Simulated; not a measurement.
# O2S6Ca6P2, r2SCAN: a self-consistent calculation at fixed positions

Program: an electronic-structure code (development build), plane waves with its own PAW datasets. The cell is a known structure type with other elements put in, at an estimated volume. It was generated, and needn't be a real material.

## Input

Lengths are in Å, energies in eV and positions fractional. Keys for the starting density, mixing and convergence are left out.

```yaml
crystal:
  lattice:
    - [4.834578, 5.869459, 0.0]
    - [4.834578, -5.869459, 0.0]
    - [0.0, 0.0, -6.031264]
  atoms:
    - { symbol: O, position: [0.803, 0.197, 0.3886] }
    - { symbol: O, position: [0.197, 0.803, 0.8886] }
    - { symbol: S, position: [0.6191, 0.3809, 0.7279] }
    - { symbol: S, position: [0.3809, 0.6191, 0.2279] }
    - { symbol: Ca, position: [0.315, 0.0834, 0.7505] }
    - { symbol: Ca, position: [0.685, 0.9166, 0.2505] }
    - { symbol: Ca, position: [0.9166, 0.685, 0.7505] }
    - { symbol: Ca, position: [0.0834, 0.315, 0.2505] }
    - { symbol: S, position: [0.6894, 0.9548, 0.7747] }
    - { symbol: S, position: [0.3106, 0.0452, 0.2747] }
    - { symbol: S, position: [0.0452, 0.3106, 0.7747] }
    - { symbol: S, position: [0.9548, 0.6894, 0.2747] }
    - { symbol: P, position: [0.794, 0.206, 0.645] }
    - { symbol: P, position: [0.206, 0.794, 0.145] }
    - { symbol: Ca, position: [0.3684, 0.6316, 0.7062] }
    - { symbol: Ca, position: [0.6316, 0.3684, 0.2062] }
kpoints:
  mp_grid: { grid: [3, 3, 3], shift: [0.0, 0.0, 0.0] }
magnetization:
  spin_polarized: false
scf:
  occupations: { method: gaussian, width: 0.1799 }
  lower_state_search: "off"
hamiltonian:
  pseudopotentials: { kind: paw }
  xc: r2scan
basis:
  ecutwfc: 500
```

## Result

- Free energy: -19037.7156 eV per cell, -1189.8572 eV per atom (its zero depends on the PAW datasets)
- Energy extrapolated to zero smearing: -19037.6595 eV per cell
- Valence electrons: 118
- k-points at the start of the run: 8
- Spin: not polarised

Electrons near each atom are the smooth valence density's integral over a sphere (radii in Å: O 0.95, S 1.32, Ca 1.40, P 1.39). The spheres may overlap, only waves up to 11 Å⁻¹ are summed, and the values aren't ionic charges.

| Atom | Electrons |
|---|---|
| O 1 | 5.96 |
| O 2 | 5.96 |
| S 3 | 5.53 |
| S 4 | 5.53 |
| Ca 5 | 8.46 |
| Ca 6 | 8.46 |
| Ca 7 | 8.46 |
| Ca 8 | 8.46 |
| S 9 | 5.52 |
| S 10 | 5.52 |
| S 11 | 5.52 |
| S 12 | 5.52 |
| P 13 | 6.50 |
| P 14 | 6.50 |
| Ca 15 | 8.46 |
| Ca 16 | 8.46 |

Long-wave Fourier components of the smooth valence density, as its integral over the cell times exp(-iG·r), in electrons:

| h k l | d, Å | Re | Im |
|---|---|---|---|
| 0 1 0 | 7.463 | 0.73 | 0.00 |
| 1 0 0 | 7.463 | 0.73 | 0.00 |
| 1 -1 0 | 5.870 | -13.6 | 0.00 |
| 1 1 0 | 4.835 | 5.83 | 0.00 |
| 0 1 1 | 4.691 | -7.00 | 8.34 |
| 0 1 -1 | 4.691 | 7.00 | 8.34 |
| 1 0 1 | 4.691 | 7.00 | -8.34 |
| 1 0 -1 | 4.691 | -7.00 | -8.34 |
| 1 -1 1 | 4.206 | 8.43 | -6.91 |
| 1 -1 -1 | 4.206 | -8.43 | -6.91 |
| 0 2 0 | 3.732 | -14.2 | 0.00 |
| 2 0 0 | 3.732 | -14.2 | 0.00 |
| 1 -2 0 | 3.627 | -6.74 | 0.00 |
| 2 -1 0 | 3.627 | -6.74 | 0.00 |

This state isn't known to be the ground state.
